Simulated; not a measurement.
# Mn2Se2, r2SCAN: a self-consistent calculation at fixed positions

Program: an electronic-structure code (development build), plane waves with its own PAW datasets. The cell is a known structure type with other elements put in, at an estimated volume. It was generated, and needn't be a real material.

## Input

Lengths are in Å, energies in eV and positions fractional. Keys for the starting density, mixing and convergence are left out.

```yaml
crystal:
  lattice:
    - [5.45636635, 2.72818318, 2.72818318]
    - [2.72818318, 5.45636635, 2.72818318]
    - [2.72818318, 2.72818318, 5.45636635]
  atoms:
    - { symbol: Mn, position: [0.0, 0.0, 0.0], spin: 5.0 }
    - { symbol: Mn, position: [0.5, 0.5, 0.5], spin: -5.0 }
    - { symbol: Se, position: [0.25, 0.25, 0.25] }
    - { symbol: Se, position: [0.75, 0.75, 0.75] }
kpoints:
  mp_grid: { grid: [6, 6, 6], shift: [0.0, 0.0, 0.0] }
magnetization:
  spin_polarized: true
scf:
  occupations: { method: gaussian, width: 0.0466 }
hamiltonian:
  pseudopotentials: { kind: paw }
  xc: r2scan
basis:
  ecutwfc: 500
```

## Result

- Free energy: -18767.8460 eV per cell, -4691.9615 eV per atom (its zero depends on the PAW datasets)
- Energy extrapolated to zero smearing: -18767.8460 eV per cell
- Valence electrons: 62
- k-points at the start of the run: 32
- Spin: collinear
- Total spin moment of the cell: about 0.0 μB

Electrons near each atom are the smooth valence density's integral over a sphere (radii in Å: Mn 1.40, Se 1.40). The spheres may overlap, only waves up to 11 Å⁻¹ are summed, and the values aren't ionic charges. The spin moments are the program's own, from other spheres that don't overlap.

| Atom | Electrons | Spin moment, μB |
|---|---|---|
| Mn 1 | 13.82 | 4.39 |
| Mn 2 | 13.82 | -4.39 |
| Se 3 | 15.23 | 0.00 |
| Se 4 | 15.23 | 0.00 |

Long-wave Fourier components of the smooth valence density, as its integral over the cell times exp(-iG·r), in electrons:

| h k l | d, Å | Re | Im |
|---|---|---|---|
| 2 2 2 | 3.150 | -1.39 | 0.00 |
| 1 0 1 | 3.150 | -1.40 | 0.00 |
| 1 1 0 | 3.150 | -1.40 | 0.00 |
| 0 1 1 | 3.150 | -1.40 | 0.00 |
| 2 1 1 | 2.728 | 39.9 | 0.00 |
| 1 1 2 | 2.728 | 39.9 | 0.00 |
| 1 2 1 | 2.728 | 39.9 | 0.00 |
| 3 2 3 | 1.929 | 29.6 | 0.00 |
| 3 3 2 | 1.929 | 29.6 | 0.00 |
| 2 3 3 | 1.929 | 29.6 | 0.00 |
| 1 0 -1 | 1.929 | 29.6 | 0.00 |
| 1 -1 0 | 1.929 | 29.6 | 0.00 |
| 0 1 -1 | 1.929 | 29.6 | 0.00 |
| 4 3 3 | 1.645 | -0.27 | 0.00 |

This state isn't known to be the ground state.
